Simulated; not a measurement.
# SnGe3, a composed functional: a self-consistent calculation at fixed positions

Program: an electronic-structure code (development build), plane waves with its own PAW datasets. The cell is a crystal's, with a point defect. It was generated, and needn't be a real material.

## Input

Lengths are in Å, energies in eV and positions fractional. Keys for the starting density, mixing and convergence are left out.

```yaml
crystal:
  lattice:
    - [-2.872192, 0.023236, 3.019292]
    - [2.850051, 0.027664, 2.997151]
    - [0.004428, 5.7722, 0.0509]
  atoms:
    - { symbol: Sn, position: [0.006818, 0.99746, 0.994445] }
    - { symbol: Ge, position: [0.510475, 0.511679, 0.50801] }
    - { symbol: Ge, position: [0.002971, 0.496597, 0.243884] }
    - { symbol: Ge, position: [0.487402, 0.98166, 0.746327] }
kpoints:
  mp_grid: { grid: [3, 3, 2], shift: [0, 0, 0] }
magnetization:
  spin_polarized: false
scf:
  occupations: { method: fermi_dirac, width: 0.059 }
hamiltonian:
  pseudopotentials: { kind: paw }
  xc:
    exchange: pbe
    correlation: pbe
    exx: { coeff: 0.248, omega: 0.156 }
basis:
  ecutwfc: 420
```

## Result

The hybrid ran on the mesh above. Its free energy and density were then corrected to a 4×4×3 mesh, by adding the change that a PBE run showed between the two meshes.

- Free energy: -18915.1276 eV per cell, -4728.7819 eV per atom (its zero depends on the PAW datasets)
- Valence electrons: 56
- k-points at the start of the run: 10
- Spin: not polarised

Electrons near each atom are the smooth valence density's integral over a sphere (radii in Å: Sn 1.40, Ge 1.40). The spheres may overlap, only waves up to 11 Å⁻¹ are summed, and the values aren't ionic charges.

| Atom | Electrons |
|---|---|
| Sn 1 | 12.53 |
| Ge 2 | 12.97 |
| Ge 3 | 13.09 |
| Ge 4 | 13.15 |

Long-wave Fourier components of the smooth valence density, as its integral over the cell times exp(-iG·r), in electrons:

| h k l | d, Å | Re | Im |
|---|---|---|---|
| 0 0 1 | 5.772 | -0.45 | 1.03 |
| 1 0 0 | 4.162 | -0.97 | -0.80 |
| 0 1 0 | 4.130 | -1.07 | 2.03 |
| 1 0 1 | 3.393 | 20.5 | -21.9 |
| 0 1 1 | 3.380 | 17.2 | 19.8 |
| 1 0 -1 | 3.359 | 19.2 | 19.7 |
| 0 1 -1 | 3.338 | 19.9 | -20.9 |
| 1 1 0 | 3.008 | -1.45 | -3.44 |
| 0 0 2 | 2.886 | -1.61 | -1.55 |
| 1 -1 0 | 2.861 | -1.59 | 0.32 |
| 1 1 1 | 2.686 | 0.07 | 1.95 |
| 1 1 -1 | 2.649 | -3.52 | 0.22 |
| 1 -1 -1 | 2.565 | -1.92 | -1.15 |
| 1 -1 1 | 2.562 | -1.83 | 0.19 |

This state isn't known to be the ground state.
